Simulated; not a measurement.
# KTbS2, PBE: a self-consistent calculation at fixed positions

Program: an electronic-structure code (development build), plane waves with its own PAW datasets. The cell is a known structure type with other elements put in, then strained and with its atoms displaced. It was generated, and needn't be a real material.

## Input

Lengths are in Å, energies in eV and positions fractional. Keys for the starting density, mixing and convergence are left out.

```yaml
crystal:
  lattice:
    - [1.989614, 3.424061, 0.016719]
    - [-1.978227, 3.417487, 0.006476]
    - [0.01496, -2.255995, 7.242374]
  atoms:
    - { symbol: K, position: [0.974903, 0.955109, 0.988133] }
    - { symbol: Tb, position: [0.465093, 0.477735, 0.504607] }
    - { symbol: S, position: [0.200848, 0.258795, 0.753694] }
    - { symbol: S, position: [0.836884, 0.730429, 0.283425] }
kpoints:
  mp_grid: { grid: [5, 5, 3], shift: [0.5, 0.5, 0.0] }
magnetization:
  spin_polarized: false
scf:
  occupations: { method: fermi_dirac }
  lower_state_search: "off"
hamiltonian:
  pseudopotentials: { kind: paw }
  xc: pbe
basis:
  ecutwfc: 420
```

## Result

- Free energy: -13286.7213 eV per cell, -3321.6803 eV per atom (its zero depends on the PAW datasets)
- Energy extrapolated to zero smearing: -13286.3062 eV per cell
- Valence electrons: 40
- k-points at the start of the run: 38
- Spin: not polarised

Electrons near each atom are the smooth valence density's integral over a sphere (radii in Å: K 1.40, Tb 1.40, S 1.32). The spheres may overlap, only waves up to 11 Å⁻¹ are summed, and the values aren't ionic charges.

| Atom | Electrons |
|---|---|
| K 1 | 7.97 |
| Tb 2 | 16.81 |
| S 3 | 5.35 |
| S 4 | 5.38 |

Long-wave Fourier components of the smooth valence density, as its integral over the cell times exp(-iG·r), in electrons:

| h k l | d, Å | Re | Im |
|---|---|---|---|
| 0 0 1 | 7.250 | -10.1 | 1.22 |
| 0 0 2 | 3.625 | 12.2 | 1.73 |
| 1 0 0 | 3.399 | -4.03 | -2.22 |
| 0 1 0 | 3.385 | -7.69 | -0.23 |
| 1 1 -1 | 3.376 | -8.01 | -2.83 |
| 1 0 -1 | 3.270 | 11.6 | 3.52 |
| 0 1 -1 | 3.270 | 11.5 | 2.28 |
| 1 1 0 | 3.269 | 10.7 | 7.19 |
| 1 0 1 | 2.916 | 20.2 | 2.22 |
| 0 1 1 | 2.898 | 20.9 | 2.52 |
| 1 1 -2 | 2.887 | 19.9 | 6.71 |
| 1 1 1 | 2.698 | -4.30 | -1.63 |
| 0 1 -2 | 2.693 | -4.74 | -1.16 |
| 1 0 -2 | 2.687 | -6.64 | -2.99 |

This state isn't known to be the ground state.
